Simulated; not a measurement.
# TaZn3, PBE: a self-consistent calculation at fixed positions

Program: an electronic-structure code (development build), plane waves with its own PAW datasets. The cell is a known structure type with other elements put in, then strained and with its atoms displaced. It was generated, and needn't be a real material.

## Input

Lengths are in Å, energies in eV and positions fractional. Keys for the starting density, mixing and convergence are left out.

```yaml
crystal:
  lattice:
    - [3.760438, 0.12013, -0.069193]
    - [0.12013, 3.803776, -0.070079]
    - [-0.069193, -0.070079, 3.790459]
  atoms:
    - { symbol: Ta, position: [0.047343, 0.984218, 0.99235] }
    - { symbol: Zn, position: [0.022511, 0.509141, 0.459179] }
    - { symbol: Zn, position: [0.430111, 0.017074, 0.453554] }
    - { symbol: Zn, position: [0.482848, 0.497097, 0.057263] }
kpoints:
  mp_grid: { grid: [5, 5, 5], shift: [0.5, 0.0, 0.5] }
magnetization:
  spin_polarized: false
scf:
  occupations: { method: fermi_dirac }
  lower_state_search: "off"
hamiltonian:
  pseudopotentials: { kind: paw }
  xc: pbe
basis:
  ecutwfc: 420
```

## Result

- Free energy: -19887.1311 eV per cell, -4971.7828 eV per atom (its zero depends on the PAW datasets)
- Energy extrapolated to zero smearing: -19887.1097 eV per cell
- Valence electrons: 49
- k-points at the start of the run: 63
- Spin: not polarised

Electrons near each atom are the smooth valence density's integral over a sphere (radii in Å: Ta 1.40, Zn 1.40). The spheres may overlap, only waves up to 11 Å⁻¹ are summed, and the values aren't ionic charges.

| Atom | Electrons |
|---|---|
| Ta 1 | 11.55 |
| Zn 2 | 11.93 |
| Zn 3 | 12.14 |
| Zn 4 | 11.99 |

Long-wave Fourier components of the smooth valence density, as its integral over the cell times exp(-iG·r), in electrons:

| h k l | d, Å | Re | Im |
|---|---|---|---|
| 0 1 0 | 3.796 | -1.18 | 0.20 |
| 0 0 1 | 3.787 | -1.00 | -8.07 |
| 1 0 0 | 3.753 | -0.65 | -8.82 |
| 1 1 0 | 2.756 | -1.73 | -1.22 |
| 0 1 -1 | 2.729 | -1.37 | -1.98 |
| 1 0 -1 | 2.713 | -1.15 | -1.29 |
| 0 1 1 | 2.635 | -1.94 | 3.52 |
| 1 0 1 | 2.620 | -4.26 | 4.84 |
| 1 -1 0 | 2.589 | -1.69 | -4.77 |
| 1 1 -1 | 2.285 | 23.9 | -0.60 |
| 1 1 1 | 2.176 | 22.8 | 2.18 |
| 1 -1 -1 | 2.138 | 22.3 | 0.69 |
| 1 -1 1 | 2.137 | 21.1 | 3.03 |
| 0 2 0 | 1.898 | 20.9 | -1.17 |

This state isn't known to be the ground state.
